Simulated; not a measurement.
# Cr2O4, PBE +U: a self-consistent calculation at fixed positions

Program: an electronic-structure code (development build), plane waves with its own PAW datasets. The cell is a known structure type with other elements put in, at an estimated volume. It was generated, and needn't be a real material.

## Input

Lengths are in Å, energies in eV and positions fractional. Keys for the starting density, mixing and convergence are left out.

```yaml
crystal:
  lattice:
    - [4.45366283, 0.0, 0.0]
    - [0.0, 4.45366283, 0.0]
    - [0.0, 0.0, 2.92762273]
  atoms:
    - { symbol: Cr, position: [0.0, 0.0, 0.0], spin: -0.99 }
    - { symbol: Cr, position: [0.5, 0.5, 0.5], spin: -0.99 }
    - { symbol: O, position: [0.304, 0.304, 0.0] }
    - { symbol: O, position: [0.696, 0.696, 0.0] }
    - { symbol: O, position: [0.804, 0.196, 0.5] }
    - { symbol: O, position: [0.196, 0.804, 0.5] }
kpoints:
  mp_grid: { grid: [4, 4, 6], shift: [0.0, 0.0, 0.5] }
magnetization:
  spin_polarized: true
scf:
  occupations: { method: fermi_dirac, width: 0.017 }
  lower_state_search: "off"
hamiltonian:
  pseudopotentials: { kind: paw }
  xc: pbe
  hubbard:
    projectors: all-electron-ortho-atomic
    sites: [{ species: Cr, l: d, u_eff: 6.66 }]
basis:
  ecutwfc: 420
```

## Result

- Free energy: -9016.6751 eV per cell, -1502.7792 eV per atom (its zero depends on the PAW datasets)
- Valence electrons: 52
- Spin: collinear
- Total spin moment of the cell: about -4.0 μB

Electrons near each atom are the smooth valence density's integral over a sphere (radii in Å: Cr 1.40, O 0.95). The spheres may overlap, only waves up to 11 Å⁻¹ are summed, and the values aren't ionic charges. The spin moments are the program's own, from other spheres that don't overlap.

| Atom | Electrons | Spin moment, μB |
|---|---|---|
| Cr 1 | 14.59 | -2.26 |
| Cr 2 | 14.59 | -2.26 |
| O 3 | 5.73 | 0.38 |
| O 4 | 5.73 | 0.38 |
| O 5 | 5.73 | 0.38 |
| O 6 | 5.73 | 0.38 |

Long-wave Fourier components of the smooth valence density, as its integral over the cell times exp(-iG·r), in electrons:

| h k l | d, Å | Re | Im |
|---|---|---|---|
| 1 1 0 | 3.149 | 21.0 | 0.00 |
| 1 -1 0 | 3.149 | 21.0 | 0.00 |
| 0 1 1 | 2.446 | 10.8 | 0.00 |
| 0 1 -1 | 2.446 | 10.8 | 0.00 |
| 1 0 1 | 2.446 | 10.8 | 0.00 |
| 1 0 -1 | 2.446 | 10.8 | 0.00 |
| 0 2 0 | 2.227 | 3.92 | 0.00 |
| 2 0 0 | 2.227 | 3.92 | 0.00 |
| 1 1 1 | 2.144 | -11.7 | 0.00 |
| 1 1 -1 | 2.144 | -11.7 | 0.00 |
| 1 -1 1 | 2.144 | 11.7 | 0.00 |
| 1 -1 -1 | 2.144 | 11.7 | 0.00 |
| 1 2 0 | 1.992 | 7.16 | 0.00 |
| 1 -2 0 | 1.992 | -7.16 | 0.00 |

This state isn't known to be the ground state.
